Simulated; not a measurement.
# Cs2Cu4I6, a composed functional: a self-consistent calculation at fixed positions

Program: an electronic-structure code (development build), plane waves with its own PAW datasets. The cell is strained, with displaced atoms. It was generated, and needn't be a real material.

## Input

Lengths are in Å, energies in eV and positions fractional. Keys for the starting density, mixing and convergence are left out.

```yaml
crystal:
  lattice:
    - [5.174207, 6.509496, -0.016252]
    - [5.222451, -6.548127, 0.013534]
    - [0.001571, 0.013787, -6.009775]
  atoms:
    - { symbol: Cs, position: [0.690811, 0.341806, 0.743156] }
    - { symbol: Cs, position: [0.291921, 0.67149, 0.228431] }
    - { symbol: Cu, position: [0.861596, 0.834197, 0.031151] }
    - { symbol: Cu, position: [0.139262, 0.152504, 0.481865] }
    - { symbol: Cu, position: [0.170002, 0.113751, 0.003595] }
    - { symbol: Cu, position: [0.870516, 0.835784, 0.521852] }
    - { symbol: I, position: [0.091162, 0.835916, 0.81571] }
    - { symbol: I, position: [0.88266, 0.158683, 0.292086] }
    - { symbol: I, position: [0.586571, 0.831127, 0.767032] }
    - { symbol: I, position: [0.416788, 0.187847, 0.21326] }
    - { symbol: I, position: [0.855917, 0.577737, 0.229349] }
    - { symbol: I, position: [0.131344, 0.388517, 0.730232] }
kpoints:
  mp_grid: { grid: [3, 3, 3], shift: [0.0, 0.5, 0.5] }
magnetization:
  spin_polarized: false
scf:
  occupations: { method: fermi_dirac }
  lower_state_search: "off"
hamiltonian:
  pseudopotentials: { kind: paw }
  xc: { exchange: rpbe, correlation: pbe }
basis:
  ecutwfc: 420
```

## Result

- Free energy: -83019.7063 eV per cell, -6918.3089 eV per atom (its zero depends on the PAW datasets)
- Energy extrapolated to zero smearing: -83019.7063 eV per cell
- Valence electrons: 196
- k-points at the start of the run: 14
- Spin: not polarised

Electrons near each atom are the smooth valence density's integral over a sphere (radii in Å: Cs 1.40, Cu 1.40, I 1.40). The spheres may overlap, only waves up to 11 Å⁻¹ are summed, and the values aren't ionic charges.

| Atom | Electrons |
|---|---|
| Cs 1 | 6.70 |
| Cs 2 | 6.72 |
| Cu 3 | 18.67 |
| Cu 4 | 18.48 |
| Cu 5 | 18.50 |
| Cu 6 | 18.29 |
| I 7 | 15.31 |
| I 8 | 15.17 |
| I 9 | 15.11 |
| I 10 | 15.19 |
| I 11 | 15.21 |
| I 12 | 15.18 |

Long-wave Fourier components of the smooth valence density, as its integral over the cell times exp(-iG·r), in electrons:

| h k l | d, Å | Re | Im |
|---|---|---|---|
| 0 1 0 | 8.163 | 39.5 | 1.51 |
| 1 0 0 | 8.104 | 58.0 | 0.13 |
| 1 -1 0 | 6.529 | 56.6 | -12.2 |
| 0 0 1 | 6.010 | 7.62 | -3.74 |
| 1 1 0 | 5.198 | -31.0 | -0.23 |
| 0 1 -1 | 4.845 | 27.4 | 11.4 |
| 1 0 1 | 4.835 | 5.31 | -7.07 |
| 0 1 1 | 4.834 | -17.0 | 11.6 |
| 1 0 -1 | 4.820 | -16.6 | -4.82 |
| 1 -1 1 | 4.432 | -20.1 | -19.6 |
| 1 -1 -1 | 4.412 | 18.8 | -18.8 |
| 0 2 0 | 4.081 | -40.8 | 0.92 |
| 2 0 0 | 4.052 | -8.26 | 2.19 |
| 1 -2 0 | 4.025 | 32.6 | -6.13 |

This state isn't known to be the ground state.
